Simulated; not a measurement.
# Mg3Tm3Ga3, PBE: a self-consistent calculation at fixed positions

Program: an electronic-structure code (development build), plane waves with its own PAW datasets. The cell is strained, with displaced atoms. It was generated, and needn't be a real material.

## Input

Lengths are in Å, energies in eV and positions fractional. Keys for the starting density, mixing and convergence are left out.

```yaml
crystal:
  lattice:
    - [3.567088, 6.24936, -0.034732]
    - [-3.686239, 6.318152, -0.049072]
    - [0.008739, -0.029489, 4.332421]
  atoms:
    - { symbol: Mg, position: [0.243941, 0.765143, 0.495991], spin: 0.0 }
    - { symbol: Mg, position: [0.753319, 0.002206, 0.507572], spin: 0.0 }
    - { symbol: Mg, position: [0.991326, 0.24841, 0.503004], spin: 0.0 }
    - { symbol: Tm, position: [0.569631, 0.435488, 0.993835], spin: 2.0 }
    - { symbol: Tm, position: [0.433276, 0.991236, 0.000936], spin: 2.0 }
    - { symbol: Tm, position: [0.997974, 0.57779, 0.009399], spin: 2.0 }
    - { symbol: Ga, position: [0.670027, 0.666218, 0.49661], spin: 0.0 }
    - { symbol: Ga, position: [0.342815, 0.330682, 0.496708], spin: 0.0 }
    - { symbol: Ga, position: [0.996948, 0.994489, 0.007335], spin: 0.0 }
kpoints:
  mp_grid: { grid: [3, 3, 4], shift: [0.5, 0.5, 0.5] }
magnetization:
  spin_polarized: true
scf:
  occupations: { method: fermi_dirac, width: 0.0598 }
hamiltonian:
  pseudopotentials: { kind: paw }
  xc: pbe
basis:
  ecutwfc: 420
```

## Result

- Free energy: -55858.8732 eV per cell, -6206.5415 eV per atom (its zero depends on the PAW datasets)
- Energy extrapolated to zero smearing: -55858.6956 eV per cell
- Valence electrons: 138
- k-points at the start of the run: 18
- Spin: collinear
- Total spin moment of the cell: about 4.5 μB

Electrons near each atom are the smooth valence density's integral over a sphere (radii in Å: Mg 1.40, Tm 1.40, Ga 1.40). The spheres may overlap, only waves up to 11 Å⁻¹ are summed, and the values aren't ionic charges. The spin moments are the program's own, from other spheres that don't overlap.

| Atom | Electrons | Spin moment, μB |
|---|---|---|
| Mg 1 | 9.02 | 0.00 |
| Mg 2 | 9.05 | 0.00 |
| Mg 3 | 8.98 | 0.00 |
| Tm 4 | 20.83 | 1.43 |
| Tm 5 | 20.83 | 1.43 |
| Tm 6 | 20.83 | 1.43 |
| Ga 7 | 12.17 | 0.03 |
| Ga 8 | 12.12 | 0.02 |
| Ga 9 | 12.13 | 0.00 |

Long-wave Fourier components of the smooth valence density, as its integral over the cell times exp(-iG·r), in electrons:

| h k l | d, Å | Re | Im |
|---|---|---|---|
| 0 1 0 | 6.333 | -6.53 | 2.84 |
| 1 1 0 | 6.282 | -5.97 | -0.14 |
| 1 0 0 | 6.230 | -7.79 | 1.84 |
| 0 0 1 | 4.332 | 20.5 | -1.11 |
| 1 2 0 | 3.657 | 2.84 | -14.2 |
| 1 -1 0 | 3.626 | 2.43 | -14.2 |
| 2 1 0 | 3.598 | 3.11 | 13.4 |
| 0 1 -1 | 3.592 | -3.54 | 2.54 |
| 1 1 -1 | 3.589 | -2.32 | -1.12 |
| 1 0 -1 | 3.562 | -1.09 | 1.49 |
| 0 1 1 | 3.559 | -1.32 | 3.08 |
| 1 0 1 | 3.551 | -2.80 | -1.76 |
| 1 1 1 | 3.544 | -1.86 | 1.36 |
| 0 2 0 | 3.167 | 28.9 | 1.57 |

This state isn't known to be the ground state. An open f shell has many self-consistent states, and a run often ends in a higher one.
